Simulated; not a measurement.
# CaF2PtIn2, r2SCAN: a self-consistent calculation at fixed positions

Program: an electronic-structure code (development build), plane waves with its own PAW datasets. The cell is a stack of two films. It was generated, and needn't be a real material.

## Input

Lengths are in Å, energies in eV and positions fractional. Keys for the starting density, mixing and convergence are left out.

```yaml
crystal:
  lattice:
    - [4.003697, 0.03205, -0.078282]
    - [2.029604, 3.581552, -0.021174]
    - [-0.136707, 0.036231, 7.057262]
  atoms:
    - { symbol: Ca, position: [0.712922, 0.994582, 0.178261] }
    - { symbol: F, position: [0.043526, 0.330048, 0.274828] }
    - { symbol: F, position: [0.369264, 0.659242, 0.094923] }
    - { symbol: Pt, position: [0.64468, 0.740052, 0.679245] }
    - { symbol: In, position: [0.967474, 0.078385, 0.822553] }
    - { symbol: In, position: [0.319407, 0.400288, 0.535921] }
kpoints:
  mp_grid: { grid: [5, 5, 3], shift: [0.5, 0.5, 0.0] }
magnetization:
  spin_polarized: false
scf:
  occupations: { method: cold, width: 0.0709 }
  lower_state_search: "off"
hamiltonian:
  pseudopotentials: { kind: paw }
  xc: r2scan
basis:
  ecutwfc: 500
```

## Result

- Free energy: -27206.2633 eV per cell, -4534.3772 eV per atom (its zero depends on the PAW datasets)
- Energy extrapolated to zero smearing: -27206.2628 eV per cell
- Valence electrons: 68
- k-points at the start of the run: 38
- Spin: not polarised

Electrons near each atom are the smooth valence density's integral over a sphere (radii in Å: Ca 1.40, F 0.96, Pt 1.40, In 1.40). The spheres may overlap, only waves up to 11 Å⁻¹ are summed, and the values aren't ionic charges.

| Atom | Electrons |
|---|---|
| Ca 1 | 8.44 |
| F 2 | 6.75 |
| F 3 | 6.73 |
| Pt 4 | 17.43 |
| In 5 | 11.76 |
| In 6 | 11.78 |

Long-wave Fourier components of the smooth valence density, as its integral over the cell times exp(-iG·r), in electrons:

| h k l | d, Å | Re | Im |
|---|---|---|---|
| 0 0 1 | 7.053 | -4.91 | 9.56 |
| 0 1 0 | 3.565 | 0.10 | 3.47 |
| 0 0 2 | 3.526 | -12.7 | -15.3 |
| 1 1 0 | 3.513 | -2.73 | -1.51 |
| 1 0 0 | 3.466 | -2.72 | 4.04 |
| 0 1 1 | 3.195 | 2.07 | 6.08 |
| 1 1 -1 | 3.182 | 5.43 | -3.81 |
| 0 1 -1 | 3.168 | 17.9 | -0.58 |
| 1 0 -1 | 3.159 | 11.8 | 5.21 |
| 1 1 1 | 3.109 | 20.2 | -2.07 |
| 1 0 1 | 3.063 | -1.67 | 0.86 |
| 1 1 -2 | 2.526 | 1.93 | 4.77 |
| 1 0 -2 | 2.521 | -10.5 | -29.2 |
| 0 1 2 | 2.521 | 3.69 | 3.62 |

This state isn't known to be the ground state.
